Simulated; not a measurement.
# LaO3Mn, PBE +U with spin-orbit coupling: a self-consistent calculation at fixed positions

Program: an electronic-structure code (development build), plane waves with its own PAW datasets. The cell is strained, with displaced atoms. It was generated, and needn't be a real material.

## Input

Lengths are in Å, energies in eV and positions fractional. Keys for the starting density, mixing and convergence are left out.

```yaml
crystal:
  lattice:
    - [3.859529, -0.000762, 0.000475]
    - [-0.000762, 3.859779, -0.000137]
    - [0.000475, -0.000137, 3.859145]
  atoms:
    - { symbol: La, position: [0.967905, 0.992753, 0.984649] }
    - { symbol: O, position: [0.50012, 0.553771, 0.011239] }
    - { symbol: O, position: [0.037232, 0.501546, 0.4936] }
    - { symbol: O, position: [0.497655, 0.982478, 0.476527] }
    - { symbol: Mn, position: [0.491031, 0.483355, 0.477961], spin: 4.5, spin_axis: [0.00012, -4.0e-05, 1.0] }
kpoints:
  mp_grid: { grid: [5, 5, 5], shift: [0.5, 0.5, 0.5] }
magnetization:
  noncollinear: true
  spin_orbit: true
scf:
  occupations: { method: fermi_dirac }
hamiltonian:
  pseudopotentials: { kind: paw_fr }
  xc: pbe
  hubbard:
    projectors: all-electron-ortho-atomic
    sites: [{ species: Mn, l: d, u_eff: 1.1 }]
basis:
  ecutwfc: 420
```

## Result

- Free energy: -11860.8393 eV per cell, -2372.1679 eV per atom (its zero depends on the PAW datasets)
- Energy extrapolated to zero smearing: -11860.8243 eV per cell
- Valence electrons: 44
- k-points at the start of the run: 125
- Spin: spinor wavefunctions
- Total spin moment of the cell: about (0.0, 0.0, 3.9) μB

Electrons near each atom are the smooth valence density's integral over a sphere (radii in Å: La 1.40, O 0.95, Mn 1.40). The spheres may overlap, only waves up to 11 Å⁻¹ are summed, and the values aren't ionic charges. The spin moments are the program's own, under a smooth weight round each atom that overlaps its neighbours', so an atom can show some of a neighbour's spin and they needn't add up to the total.

| Atom | Electrons | Spin moment (x, y, z), μB |
|---|---|---|
| La 1 | 8.15 | 0.00, 0.00, 0.03 |
| O 2 | 5.76 | 0.00, 0.00, 0.42 |
| O 3 | 5.77 | 0.00, 0.00, 0.47 |
| O 4 | 5.75 | 0.00, 0.00, 0.41 |
| Mn 5 | 15.95 | 0.00, 0.00, 3.31 |

Eigenvalues of the Hubbard occupation matrices (spin and orbital together):

- Mn 5 3d: 0.11 0.13 0.13 0.23 0.24 0.69 0.73 0.98 0.99 0.99

Long-wave Fourier components of the smooth valence density, as the integral over the cell of the density times exp(-iG·r), in electrons:

| h k l | d, Å | Re | Im |
|---|---|---|---|
| 0 1 0 | 3.860 | -10.8 | 1.36 |
| 1 0 0 | 3.860 | -11.3 | -0.75 |
| 0 0 1 | 3.859 | -10.9 | -2.38 |
| 1 -1 0 | 2.730 | 8.67 | 2.80 |
| 1 0 1 | 2.729 | 8.54 | 4.68 |
| 0 1 -1 | 2.729 | 8.98 | 0.59 |
| 0 1 1 | 2.729 | 9.00 | 3.57 |
| 1 1 0 | 2.729 | 8.52 | 1.48 |
| 1 0 -1 | 2.729 | 8.91 | -0.15 |
| 1 -1 1 | 2.229 | 4.02 | 0.23 |
| 1 -1 -1 | 2.228 | 3.88 | 1.31 |
| 1 1 1 | 2.228 | 4.00 | -2.94 |
| 1 1 -1 | 2.228 | 3.95 | -1.88 |
| 0 2 0 | 1.930 | 16.2 | 0.40 |

This state isn't known to be the ground state.
